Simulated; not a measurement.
# O2FeH4Cd2, a composed functional: a self-consistent calculation at fixed positions

Program: an electronic-structure code (development build), plane waves with its own PAW datasets. The cell is a known structure type with other elements put in, at an estimated volume. It was generated, and needn't be a real material.

## Input

Lengths are in Å, energies in eV and positions fractional. Keys for the starting density, mixing and convergence are left out.

```yaml
crystal:
  lattice:
    - [3.571906, 4.138484, 0.0]
    - [3.571906, -4.138484, 0.0]
    - [0.50594, 0.0, -3.511001]
  atoms:
    - { symbol: O, position: [0.2419, 0.7581, 0.0] }
    - { symbol: O, position: [0.7581, 0.2419, 0.0] }
    - { symbol: Fe, position: [0.0, 0.0, 0.0] }
    - { symbol: H, position: [0.3866, 0.7704, 0.8558] }
    - { symbol: H, position: [0.2296, 0.6134, 0.1442] }
    - { symbol: H, position: [0.6134, 0.2296, 0.1442] }
    - { symbol: H, position: [0.7704, 0.3866, 0.8558] }
    - { symbol: Cd, position: [0.2381, 0.2381, 0.4396] }
    - { symbol: Cd, position: [0.7619, 0.7619, 0.5604] }
kpoints:
  mp_grid: { grid: [2, 2, 3], shift: [0, 0, 0] }
magnetization:
  spin_polarized: false
scf:
  occupations: { method: fermi_dirac }
hamiltonian:
  pseudopotentials: { kind: paw }
  xc:
    exchange: pbe
    correlation: pbe
    exx: [{ coeff: 0.351, omega: 1.051 }, { coeff: 0.03 }]
basis:
  ecutwfc: 420
```

## Result

The hybrid ran on the mesh above. Its free energy and density were then corrected to a 4×4×5 mesh, by adding the change that a PBE run showed between the two meshes.

- Free energy: -22188.4868 eV per cell, -2465.3874 eV per atom (its zero depends on the PAW datasets)
- Valence electrons: 72
- k-points at the start of the run: 6
- Spin: not polarised

Electrons near each atom are the smooth valence density's integral over a sphere (radii in Å: O 0.95, Fe 1.40, H 0.66, Cd 1.40). The spheres may overlap, only waves up to 11 Å⁻¹ are summed, and the values aren't ionic charges.

| Atom | Electrons |
|---|---|
| O 1 | 6.19 |
| O 2 | 6.19 |
| Fe 3 | 16.08 |
| H 4 | 1.29 |
| H 5 | 1.29 |
| H 6 | 1.29 |
| H 7 | 1.29 |
| Cd 8 | 18.90 |
| Cd 9 | 18.90 |

Long-wave Fourier components of the smooth valence density, as its integral over the cell times exp(-iG·r), in electrons:

| h k l | d, Å | Re | Im |
|---|---|---|---|
| 0 1 0 | 5.376 | 16.5 | 0.00 |
| 1 0 0 | 5.376 | 16.5 | 0.00 |
| 1 -1 0 | 4.138 | 33.1 | 0.00 |
| 1 1 0 | 3.535 | -5.77 | 0.00 |
| 0 0 1 | 3.511 | -3.71 | 0.00 |
| 0 1 1 | 3.097 | -0.68 | 0.00 |
| 1 0 1 | 3.097 | -0.68 | 0.00 |
| 0 1 -1 | 2.804 | 18.9 | 0.00 |
| 1 0 -1 | 2.804 | 18.9 | 0.00 |
| 1 1 1 | 2.691 | 42.1 | 0.00 |
| 0 2 0 | 2.688 | -23.0 | 0.00 |
| 2 0 0 | 2.688 | -23.0 | 0.00 |
| 1 -1 1 | 2.677 | -21.5 | 0.00 |
| 1 -1 -1 | 2.677 | -21.5 | 0.00 |

This state isn't known to be the ground state.
